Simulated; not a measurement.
# SmBi, a composed functional: a self-consistent calculation at fixed positions

Program: an electronic-structure code (development build), plane waves with its own PAW datasets. The cell matches entry 9008715 of the Crystallography Open Database, at 0.996 times its volume per atom.

## Input

Lengths are in Å, energies in eV and positions fractional. Keys for the starting density, mixing and convergence are left out.

```yaml
crystal:
  lattice:
    - [0.0, 3.176399, 3.176399]
    - [3.176399, 0.0, 3.176399]
    - [3.176399, 3.176399, 0.0]
  atoms:
    - { symbol: Sm, position: [0.0, 0.0, 0.0] }
    - { symbol: Bi, position: [0.5, 0.5, 0.5] }
kpoints:
  mp_grid: { grid: [5, 5, 5], shift: [0.0, 0.0, 0.0] }
magnetization:
  spin_polarized: false
scf:
  occupations: { method: tetrahedron }
  lower_state_search: "off"
hamiltonian:
  pseudopotentials: { kind: paw }
  xc:
    exchange: { pbe: { weight: 1.0, kappa: 0.899, mu: 0.1404 } }
    correlation: pbe
basis:
  ecutwfc: 420
```

## Result

- Free energy: -20408.4914 eV per cell, -10204.2457 eV per atom (its zero depends on the PAW datasets)
- Valence electrons: 31
- k-points at the start of the run: 10
- Spin: not polarised

Electrons near each atom are the smooth valence density's integral over a sphere (radii in Å: Sm 1.40, Bi 1.40). The spheres may overlap, only waves up to 11 Å⁻¹ are summed, and the values aren't ionic charges.

| Atom | Electrons |
|---|---|
| Sm 1 | 13.67 |
| Bi 2 | 13.03 |

Long-wave Fourier components of the smooth valence density, as its integral over the cell times exp(-iG·r), in electrons:

| h k l | d, Å | Re | Im |
|---|---|---|---|
| 0 0 1 | 3.668 | 0.63 | 0.00 |
| 0 1 0 | 3.668 | 0.63 | 0.00 |
| 1 0 0 | 3.668 | 0.63 | 0.00 |
| 1 1 1 | 3.668 | 0.63 | 0.00 |
| 0 1 1 | 3.176 | 17.5 | 0.00 |
| 1 0 1 | 3.176 | 17.5 | 0.00 |
| 1 1 0 | 3.176 | 17.5 | 0.00 |
| 1 1 2 | 2.246 | 11.5 | 0.00 |
| 1 2 1 | 2.246 | 11.5 | 0.00 |
| 1 -1 0 | 2.246 | 11.5 | 0.00 |
| 2 1 1 | 2.246 | 11.5 | 0.00 |
| 0 1 -1 | 2.246 | 11.5 | 0.00 |
| 1 0 -1 | 2.246 | 11.5 | 0.00 |
| 1 1 -1 | 1.915 | 0.81 | 0.00 |

This state isn't known to be the ground state.
